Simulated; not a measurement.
# Ti4Pd6, a composed functional: a self-consistent calculation at fixed positions

Program: an electronic-structure code (development build), plane waves with its own PAW datasets. The cell matches entry 1522188 of the Crystallography Open Database, at 1.047 times its volume per atom.

## Input

Lengths are in Å, energies in eV and positions fractional. Keys for the starting density, mixing and convergence are left out.

```yaml
crystal:
  lattice:
    - [7.2765172, 2.35610885, 0.0]
    - [7.2765172, -2.35610885, 0.0]
    - [0.0, 0.0, -4.68175077]
  atoms:
    - { symbol: Ti, position: [0.3, 0.9, 0.75] }
    - { symbol: Ti, position: [0.7, 0.1, 0.25] }
    - { symbol: Ti, position: [0.9, 0.3, 0.25] }
    - { symbol: Ti, position: [0.1, 0.7, 0.75] }
    - { symbol: Pd, position: [0.72, 0.28, 0.75] }
    - { symbol: Pd, position: [0.28, 0.72, 0.25] }
    - { symbol: Pd, position: [0.92, 0.48, 0.75] }
    - { symbol: Pd, position: [0.08, 0.52, 0.25] }
    - { symbol: Pd, position: [0.48, 0.92, 0.25] }
    - { symbol: Pd, position: [0.52, 0.08, 0.75] }
kpoints:
  mp_grid: { grid: [4, 4, 4], shift: [0.0, 0.0, 0.0] }
magnetization:
  spin_polarized: false
scf:
  occupations: { method: fermi_dirac }
  lower_state_search: "off"
hamiltonian:
  pseudopotentials: { kind: paw }
  xc: { exchange: { slater: 0.71, rpbe: 0.29 }, correlation: lda }
basis:
  ecutwfc: 420
```

## Result

- Free energy: -51289.3662 eV per cell, -5128.9366 eV per atom (its zero depends on the PAW datasets)
- Energy extrapolated to zero smearing: -51289.1644 eV per cell
- Valence electrons: 156
- k-points at the start of the run: 21
- Spin: not polarised

Electrons near each atom are the smooth valence density's integral over a sphere (radii in Å: Ti 1.40, Pd 1.40). The spheres may overlap, only waves up to 11 Å⁻¹ are summed, and the values aren't ionic charges.

| Atom | Electrons |
|---|---|
| Ti 1 | 10.86 |
| Ti 2 | 10.86 |
| Ti 3 | 10.86 |
| Ti 4 | 10.86 |
| Pd 5 | 17.43 |
| Pd 6 | 17.43 |
| Pd 7 | 17.37 |
| Pd 8 | 17.37 |
| Pd 9 | 17.37 |
| Pd 10 | 17.37 |

Long-wave Fourier components of the smooth valence density, as its integral over the cell times exp(-iG·r), in electrons:

| h k l | d, Å | Re | Im |
|---|---|---|---|
| 1 1 0 | 7.277 | -7.19 | 0.00 |
| 0 1 0 | 4.483 | 0.45 | 0.00 |
| 1 0 0 | 4.483 | 0.45 | 0.00 |
| 2 2 0 | 3.638 | 16.0 | 0.00 |
| 1 2 0 | 3.380 | -0.07 | 0.00 |
| 2 1 0 | 3.380 | -0.07 | 0.00 |
| 0 1 1 | 3.238 | 15.6 | 0.00 |
| 0 1 -1 | 3.238 | -15.6 | 0.00 |
| 1 0 1 | 3.238 | -15.6 | 0.00 |
| 1 0 -1 | 3.238 | 15.6 | 0.00 |
| 1 2 1 | 2.740 | -5.27 | 0.00 |
| 1 2 -1 | 2.740 | 5.27 | 0.00 |
| 2 1 1 | 2.740 | 5.27 | 0.00 |
| 2 1 -1 | 2.740 | -5.27 | 0.00 |

This state isn't known to be the ground state.
